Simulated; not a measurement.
# Er2Mg2, PBE: a self-consistent calculation at fixed positions

Program: an electronic-structure code (development build), plane waves with its own PAW datasets. The cell is disordered. It was generated, and needn't be a real material.

## Input

Lengths are in Å, energies in eV and positions fractional. Keys for the starting density, mixing and convergence are left out.

```yaml
crystal:
  lattice:
    - [4.591804, -0.263225, 0.537297]
    - [0.103102, 4.677338, -0.14651]
    - [-1.087779, 0.679036, 4.842853]
  atoms:
    - { symbol: Er, position: [0.392245, 0.027428, 0.811229] }
    - { symbol: Er, position: [0.841987, 0.959065, 0.358671] }
    - { symbol: Mg, position: [0.917295, 0.552614, 0.925501] }
    - { symbol: Mg, position: [0.443774, 0.46072, 0.219538] }
kpoints:
  mp_grid: { grid: [4, 4, 4], shift: [0.0, 0.0, 0.0] }
magnetization:
  spin_polarized: false
scf:
  occupations: { method: fermi_dirac }
  lower_state_search: "off"
hamiltonian:
  pseudopotentials: { kind: paw }
  xc: pbe
basis:
  ecutwfc: 420
```

## Result

- Free energy: -28018.9502 eV per cell, -7004.7376 eV per atom (its zero depends on the PAW datasets)
- Energy extrapolated to zero smearing: -28018.3970 eV per cell
- Valence electrons: 64
- k-points at the start of the run: 36
- Spin: not polarised

Electrons near each atom are the smooth valence density's integral over a sphere (radii in Å: Er 1.40, Mg 1.40). The spheres may overlap, only waves up to 11 Å⁻¹ are summed, and the values aren't ionic charges.

| Atom | Electrons |
|---|---|
| Er 1 | 20.04 |
| Er 2 | 20.05 |
| Mg 3 | 9.04 |
| Mg 4 | 9.08 |

Long-wave Fourier components of the smooth valence density, as the integral over the cell of the density times exp(-iG·r), in electrons:

| h k l | d, Å | Re | Im |
|---|---|---|---|
| 0 0 1 | 4.955 | 4.61 | -1.79 |
| 0 1 0 | 4.655 | 19.1 | 2.19 |
| 1 0 0 | 4.600 | -4.78 | 5.06 |
| 0 1 1 | 3.570 | -8.93 | 4.87 |
| 1 0 -1 | 3.568 | -21.1 | -1.02 |
| 1 -1 0 | 3.319 | 3.72 | -6.03 |
| 0 1 -1 | 3.240 | -13.7 | -7.92 |
| 1 1 0 | 3.228 | -9.64 | 9.84 |
| 1 0 1 | 3.204 | 9.19 | -16.5 |
| 1 -1 -1 | 2.966 | -33.7 | 11.3 |
| 1 1 -1 | 2.715 | -32.4 | 11.7 |
| 1 1 1 | 2.694 | 8.31 | -33.6 |
| 1 -1 1 | 2.588 | 6.87 | -37.5 |
| 0 0 2 | 2.478 | -13.9 | 24.0 |

This state isn't known to be the ground state. Spin polarisation was switched off, and a magnetic state may lie much lower.
